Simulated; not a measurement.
# O, PBE: a self-consistent calculation at fixed positions

Program: an electronic-structure code (development build), plane waves with its own PAW datasets. The system is an isolated atom, molecule or cluster in a periodic box.

## Input

Lengths are in Å, energies in eV and positions fractional. Keys for the starting density, mixing and convergence are left out.

```yaml
crystal:
  lattice:
    - [9.88584, 0.0, 0.0]
    - [0.0, 9.88584, 0.0]
    - [0.0, 0.0, 9.88584]
  atoms:
    - { symbol: O, position: [0.5, 0.5, 0.5], spin: 2.0 }
kpoints:
  mp_grid: { grid: [1, 1, 1], shift: [0.0, 0.0, 0.0] }
magnetization:
  spin_polarized: true
scf:
  occupations: { method: fermi_dirac }
hamiltonian:
  pseudopotentials: { kind: paw }
  xc: pbe
basis:
  ecutwfc: 420
```

## Result

- Free energy: -561.8444 eV per cell, -561.8444 eV per atom (its zero depends on the PAW datasets)
- Energy extrapolated to zero smearing: -561.8402 eV per cell
- Valence electrons: 6
- k-points at the start of the run: 1 (the crystal's symmetry wasn't imposed)
- Spin: collinear
- Total spin moment of the cell: about 2.0 μB

Electrons near each atom are the smooth valence density's integral over a sphere (radii in Å: O 0.95). The spheres may overlap, only waves up to 11 Å⁻¹ are summed, and the values aren't ionic charges. The spin moments are the program's own, from other spheres that don't overlap.

| Atom | Electrons | Spin moment, μB |
|---|---|---|
| O 1 | 5.02 | 2.00 |

Long-wave Fourier components of the smooth valence density, as its integral over the cell times exp(-iG·r), in electrons:

| h k l | d, Å | Re | Im |
|---|---|---|---|
| 0 0 1 | 9.886 | -5.80 | 0.00 |
| 0 1 0 | 9.886 | -5.79 | 0.00 |
| 1 0 0 | 9.886 | -5.77 | 0.00 |
| 0 1 1 | 6.990 | 5.59 | 0.00 |
| 0 1 -1 | 6.990 | 5.61 | 0.00 |
| 1 0 1 | 6.990 | 5.58 | 0.00 |
| 1 0 -1 | 6.990 | 5.59 | 0.00 |
| 1 1 0 | 6.990 | 5.53 | 0.00 |
| 1 -1 0 | 6.990 | 5.61 | 0.00 |
| 1 1 1 | 5.708 | -5.34 | 0.00 |
| 1 1 -1 | 5.708 | -5.37 | 0.00 |
| 1 -1 1 | 5.708 | -5.44 | 0.00 |
| 1 -1 -1 | 5.708 | -5.44 | 0.00 |
| 0 0 2 | 4.943 | 5.27 | 0.00 |

This state isn't known to be the ground state.
